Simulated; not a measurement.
# Ce2MnN3, r2SCAN: a self-consistent calculation at fixed positions

Program: an electronic-structure code (development build), plane waves with its own PAW datasets. The cell is strained, with displaced atoms. It was generated, and needn't be a real material.

## Input

Lengths are in Å, energies in eV and positions fractional. Keys for the starting density, mixing and convergence are left out.

```yaml
crystal:
  lattice:
    - [-0.005211, 3.402144, -0.000299]
    - [3.70879, -0.005673, 0.001464]
    - [1.849357, 1.698777, -6.15086]
  atoms:
    - { symbol: Ce, position: [0.338411, 0.393341, 0.302401] }
    - { symbol: Ce, position: [0.648747, 0.624648, 0.71355] }
    - { symbol: Mn, position: [0.000575, 0.012858, 0.994001] }
    - { symbol: "N", position: [0.006546, 0.509714, 0.991931] }
    - { symbol: "N", position: [0.138465, 0.144147, 0.689149] }
    - { symbol: "N", position: [0.85053, 0.868266, 0.319876] }
kpoints:
  mp_grid: { grid: [6, 5, 3], shift: [0.0, 0.5, 0.5] }
magnetization:
  spin_polarized: false
scf:
  occupations: { method: fermi_dirac }
  lower_state_search: standard
hamiltonian:
  pseudopotentials: { kind: paw }
  xc: r2scan
basis:
  ecutwfc: 500
```

## Result

- Free energy: -18245.4446 eV per cell, -3040.9074 eV per atom (its zero depends on the PAW datasets)
- Energy extrapolated to zero smearing: -18245.3594 eV per cell
- Valence electrons: 54
- k-points at the start of the run: 46
- Spin: not polarised

Electrons near each atom are the smooth valence density's integral over a sphere (radii in Å: Ce 1.40, Mn 1.40, N 1.02). The spheres may overlap, only waves up to 11 Å⁻¹ are summed, and the values aren't ionic charges.

| Atom | Electrons |
|---|---|
| Ce 1 | 9.46 |
| Ce 2 | 9.52 |
| Mn 3 | 15.82 |
| N 4 | 5.08 |
| N 5 | 4.97 |
| N 6 | 4.90 |

Long-wave Fourier components of the smooth valence density, as its integral over the cell times exp(-iG·r), in electrons:

| h k l | d, Å | Re | Im |
|---|---|---|---|
| 0 0 1 | 6.151 | 9.34 | 1.11 |
| 0 1 0 | 3.552 | 3.85 | -0.38 |
| 0 1 1 | 3.550 | 5.95 | -0.16 |
| 1 0 1 | 3.279 | 11.3 | 0.48 |
| 1 0 0 | 3.279 | 13.2 | -0.26 |
| 0 0 2 | 3.076 | 1.24 | 2.25 |
| 0 1 -1 | 2.752 | 6.87 | -0.77 |
| 0 1 2 | 2.750 | 7.75 | -0.77 |
| 1 0 2 | 2.619 | 12.6 | 0.62 |
| 1 0 -1 | 2.618 | 13.1 | -0.45 |
| 1 -1 0 | 2.511 | 18.1 | 1.67 |
| 1 1 1 | 2.503 | 18.1 | -0.87 |
| 1 -1 1 | 2.325 | 3.70 | 0.71 |
| 1 -1 -1 | 2.324 | 1.06 | -0.20 |

This state isn't known to be the ground state.
